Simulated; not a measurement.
# Rh4Ge4Er2Pt2Al6, PBE: a self-consistent calculation at fixed positions

Program: an electronic-structure code (development build), plane waves with its own PAW datasets. The cell is a stack of two films. It was generated, and needn't be a real material.

## Input

Lengths are in Å, energies in eV and positions fractional. Keys for the starting density, mixing and convergence are left out.

```yaml
crystal:
  lattice:
    - [4.009934, -0.009324, 0.004664]
    - [-0.009324, 3.944732, 0.022999]
    - [0.021939, 0.108197, 18.906854]
  atoms:
    - { symbol: Rh, position: [0.354557, 0.720799, 0.027187] }
    - { symbol: Rh, position: [0.83216, 0.238033, 0.3022] }
    - { symbol: Rh, position: [0.797371, 0.247946, 0.03001] }
    - { symbol: Rh, position: [0.406876, 0.731815, 0.308447] }
    - { symbol: Ge, position: [0.409399, 0.221595, 0.233372] }
    - { symbol: Ge, position: [0.843132, 0.735529, 0.518835] }
    - { symbol: Ge, position: [0.395276, 0.29061, 0.102643] }
    - { symbol: Ge, position: [0.895841, 0.780839, 0.372227] }
    - { symbol: Er, position: [0.906792, 0.696474, 0.175465] }
    - { symbol: Er, position: [0.305724, 0.159568, 0.444511] }
    - { symbol: Pt, position: [0.64686, 0.879346, 0.627003] }
    - { symbol: Pt, position: [0.632868, 0.881263, 0.819875] }
    - { symbol: Al, position: [0.642193, 0.282571, 0.720421] }
    - { symbol: Al, position: [0.67315, 0.363432, 0.918976] }
    - { symbol: Al, position: [0.173449, 0.862895, 0.721804] }
    - { symbol: Al, position: [0.100147, 0.828674, 0.925963] }
    - { symbol: Al, position: [0.10036, 0.354575, 0.617149] }
    - { symbol: Al, position: [0.183652, 0.321704, 0.828982] }
kpoints:
  mp_grid: { grid: [5, 5, 1], shift: [0.5, 0.5, 0.0] }
magnetization:
  spin_polarized: false
scf:
  occupations: { method: fermi_dirac }
  lower_state_search: "off"
hamiltonian:
  pseudopotentials: { kind: paw }
  xc: pbe
basis:
  ecutwfc: 420
```

## Result

- Free energy: -95239.6617 eV per cell, -5291.0923 eV per atom (its zero depends on the PAW datasets)
- Energy extrapolated to zero smearing: -95239.0265 eV per cell
- Valence electrons: 222
- k-points at the start of the run: 13
- Spin: not polarised

Electrons near each atom are the smooth valence density's integral over a sphere (radii in Å: Rh 1.40, Ge 1.40, Er 1.40, Pt 1.40, Al 1.40). The spheres may overlap, only waves up to 11 Å⁻¹ are summed, and the values aren't ionic charges.

| Atom | Electrons |
|---|---|
| Rh 1 | 16.59 |
| Rh 2 | 16.85 |
| Rh 3 | 16.66 |
| Rh 4 | 16.70 |
| Ge 5 | 13.77 |
| Ge 6 | 13.18 |
| Ge 7 | 13.83 |
| Ge 8 | 13.68 |
| Er 9 | 20.07 |
| Er 10 | 20.09 |
| Pt 11 | 17.28 |
| Pt 12 | 17.21 |
| Al 13 | 2.52 |
| Al 14 | 2.62 |
| Al 15 | 2.35 |
| Al 16 | 2.52 |
| Al 17 | 2.13 |
| Al 18 | 2.38 |

Long-wave Fourier components of the smooth valence density, as its integral over the cell times exp(-iG·r), in electrons:

| h k l | d, Å | Re | Im |
|---|---|---|---|
| 0 0 1 | 18.906 | -1.40 | -53.1 |
| 0 0 2 | 9.453 | -2.05 | -1.39 |
| 0 0 3 | 6.302 | 10.4 | -8.97 |
| 0 0 4 | 4.726 | 5.29 | -28.7 |
| 1 0 0 | 4.010 | -18.8 | 22.1 |
| 0 1 0 | 3.945 | 19.7 | 17.9 |
| 1 0 1 | 3.925 | -22.8 | -12.5 |
| 1 0 -1 | 3.921 | 5.14 | 7.19 |
| 0 1 1 | 3.870 | -32.7 | 5.55 |
| 0 1 -1 | 3.853 | -3.34 | -26.2 |
| 0 0 5 | 3.781 | 15.7 | -30.5 |
| 1 0 2 | 3.695 | 11.8 | -10.6 |
| 1 0 -2 | 3.688 | -2.46 | -13.7 |
| 0 1 2 | 3.655 | -0.14 | 6.20 |

This state isn't known to be the ground state.
